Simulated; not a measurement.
# Pu2, a composed functional: a self-consistent calculation at fixed positions

Program: an electronic-structure code (development build), plane waves with its own PAW datasets. The cell is a known structure type with other elements put in, at an estimated volume. It was generated, and needn't be a real material.

## Input

Lengths are in Å, energies in eV and positions fractional. Keys for the starting density, mixing and convergence are left out.

```yaml
crystal:
  lattice:
    - [3.544485, 0.0, 0.0]
    - [-1.772242, 3.069616, 0.0]
    - [0.0, 0.0, 5.604243]
  atoms:
    - { symbol: Pu, position: [0.33333, 0.66667, 0.25], spin: 3.5 }
    - { symbol: Pu, position: [0.66666, 0.33333, 0.75], spin: -3.5 }
  symmetry: { detect: false, time_reversal: true }
kpoints:
  mp_grid: { grid: [4, 4, 2], shift: [0, 0, 0] }
magnetization:
  spin_polarized: true
scf:
  occupations: { method: fermi_dirac }
hamiltonian:
  pseudopotentials: { kind: paw }
  xc:
    exchange: hjs_pbesol
    correlation: pbesol
    exx: { coeff: 0.336, omega: 0.234 }
basis:
  ecutwfc: 420
```

## Result

The hybrid ran on the mesh above. Its free energy and density were then corrected to a 6×6×3 mesh, by adding the change that a PBEsol run showed between the two meshes.

- Free energy: -29885.6973 eV per cell, -14942.8487 eV per atom (its zero depends on the PAW datasets)
- Valence electrons: 32
- k-points at the start of the run: 20
- Spin: collinear
- Total spin moment of the cell: about -11.7 μB

Electrons near each atom are the smooth valence density's integral over a sphere (radii in Å: Pu 1.40). The spheres may overlap, only waves up to 11 Å⁻¹ are summed, and the values aren't ionic charges. The spin moments are the program's own, from other spheres that don't overlap.

| Atom | Electrons | Spin moment, μB |
|---|---|---|
| Pu 1 | 13.26 | -5.41 |
| Pu 2 | 13.26 | -5.41 |

Long-wave Fourier components of the smooth valence density, as the integral over the cell of the density times exp(-iG·r), in electrons:

| h k l | d, Å | Re | Im |
|---|---|---|---|
| 0 1 0 | 3.070 | -7.59 | 0.00 |
| 1 0 0 | 3.070 | -7.59 | 0.00 |
| 1 -1 0 | 3.070 | -7.59 | 0.00 |
| 0 0 2 | 2.802 | -13.4 | 0.00 |
| 0 1 1 | 2.692 | 11.0 | 0.00 |
| 0 1 -1 | 2.692 | -11.0 | 0.00 |
| 1 0 1 | 2.692 | -11.0 | 0.00 |
| 1 0 -1 | 2.692 | 11.0 | 0.00 |
| 1 -1 1 | 2.692 | 11.0 | 0.00 |
| 1 -1 -1 | 2.692 | -11.0 | 0.00 |
| 0 1 2 | 2.070 | 3.96 | 0.00 |
| 0 1 -2 | 2.070 | 3.96 | 0.00 |
| 1 0 2 | 2.070 | 3.96 | 0.00 |
| 1 0 -2 | 2.070 | 3.96 | 0.00 |

This state isn't known to be the ground state. The atoms' spin moments are those before the correction to the finer mesh. An open f shell has many self-consistent states, and a run often ends in a higher one.
